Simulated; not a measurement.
# CaRu3Cr2O4H2, PBE: a self-consistent calculation at fixed positions

Program: an electronic-structure code (development build), plane waves with its own PAW datasets. The cell is a stack of two films. It was generated, and needn't be a real material.

## Input

Lengths are in Å, energies in eV and positions fractional. Keys for the starting density, mixing and convergence are left out.

```yaml
crystal:
  lattice:
    - [6.03514, -0.060961, -0.040833]
    - [-0.030881, 2.905306, 0.052523]
    - [-0.061442, 0.156016, 8.693846]
  atoms:
    - { symbol: Ca, position: [0.836874, 0.741852, 0.350426] }
    - { symbol: Ru, position: [0.354752, 0.248016, 0.348061] }
    - { symbol: Ru, position: [0.161579, 0.742382, 0.121113] }
    - { symbol: Ru, position: [0.661695, 0.24886, 0.113382] }
    - { symbol: Cr, position: [0.206423, 0.239121, 0.855381] }
    - { symbol: Cr, position: [0.694324, 0.73837, 0.845583] }
    - { symbol: O, position: [0.680964, 0.23887, 0.679946] }
    - { symbol: O, position: [0.392141, 0.739559, 0.884227] }
    - { symbol: O, position: [0.2989, 0.23966, 0.594169] }
    - { symbol: O, position: [0.0084, 0.737696, 0.795471] }
    - { symbol: H, position: [0.48064, 0.23554, 0.610955] }
    - { symbol: H, position: [0.010516, 0.740678, 0.63889] }
kpoints:
  mp_grid: { grid: [3, 6, 2], shift: [0.0, 0.5, 0.5] }
magnetization:
  spin_polarized: false
scf:
  occupations: { method: fermi_dirac }
  lower_state_search: "off"
hamiltonian:
  pseudopotentials: { kind: paw }
  xc: pbe
basis:
  ecutwfc: 420
```

## Result

- Free energy: -28502.2452 eV per cell, -2375.1871 eV per atom (its zero depends on the PAW datasets)
- Energy extrapolated to zero smearing: -28501.9797 eV per cell
- Valence electrons: 112
- k-points at the start of the run: 18
- Spin: not polarised

Electrons near each atom are the smooth valence density's integral over a sphere (radii in Å: Ca 1.40, Ru 1.40, Cr 1.40, O 0.95, H 0.66). The spheres may overlap, only waves up to 11 Å⁻¹ are summed, and the values aren't ionic charges.

| Atom | Electrons |
|---|---|
| Ca 1 | 8.70 |
| Ru 2 | 14.88 |
| Ru 3 | 14.86 |
| Ru 4 | 14.91 |
| Cr 5 | 14.32 |
| Cr 6 | 13.88 |
| O 7 | 5.60 |
| O 8 | 5.79 |
| O 9 | 5.64 |
| O 10 | 5.72 |
| H 11 | 0.87 |
| H 12 | 0.50 |

Long-wave Fourier components of the smooth valence density, as its integral over the cell times exp(-iG·r), in electrons:

| h k l | d, Å | Re | Im |
|---|---|---|---|
| 0 0 1 | 8.689 | 21.1 | 0.74 |
| 1 0 0 | 6.034 | -7.96 | -8.39 |
| 1 0 -1 | 4.987 | 5.27 | -0.13 |
| 1 0 1 | 4.926 | -0.03 | 3.25 |
| 0 0 2 | 4.345 | -16.0 | 12.7 |
| 1 0 -2 | 3.548 | -8.33 | -1.69 |
| 1 0 2 | 3.504 | 2.92 | -5.74 |
| 2 0 0 | 3.017 | -29.0 | -10.9 |
| 0 1 0 | 2.904 | -0.60 | -3.97 |
| 0 0 3 | 2.896 | -13.7 | -8.36 |
| 2 0 -1 | 2.862 | -14.3 | -22.5 |
| 2 0 1 | 2.838 | 1.09 | -25.3 |
| 0 1 1 | 2.784 | -4.52 | 11.1 |
| 0 1 -1 | 2.725 | 2.84 | 10.3 |

This state isn't known to be the ground state.
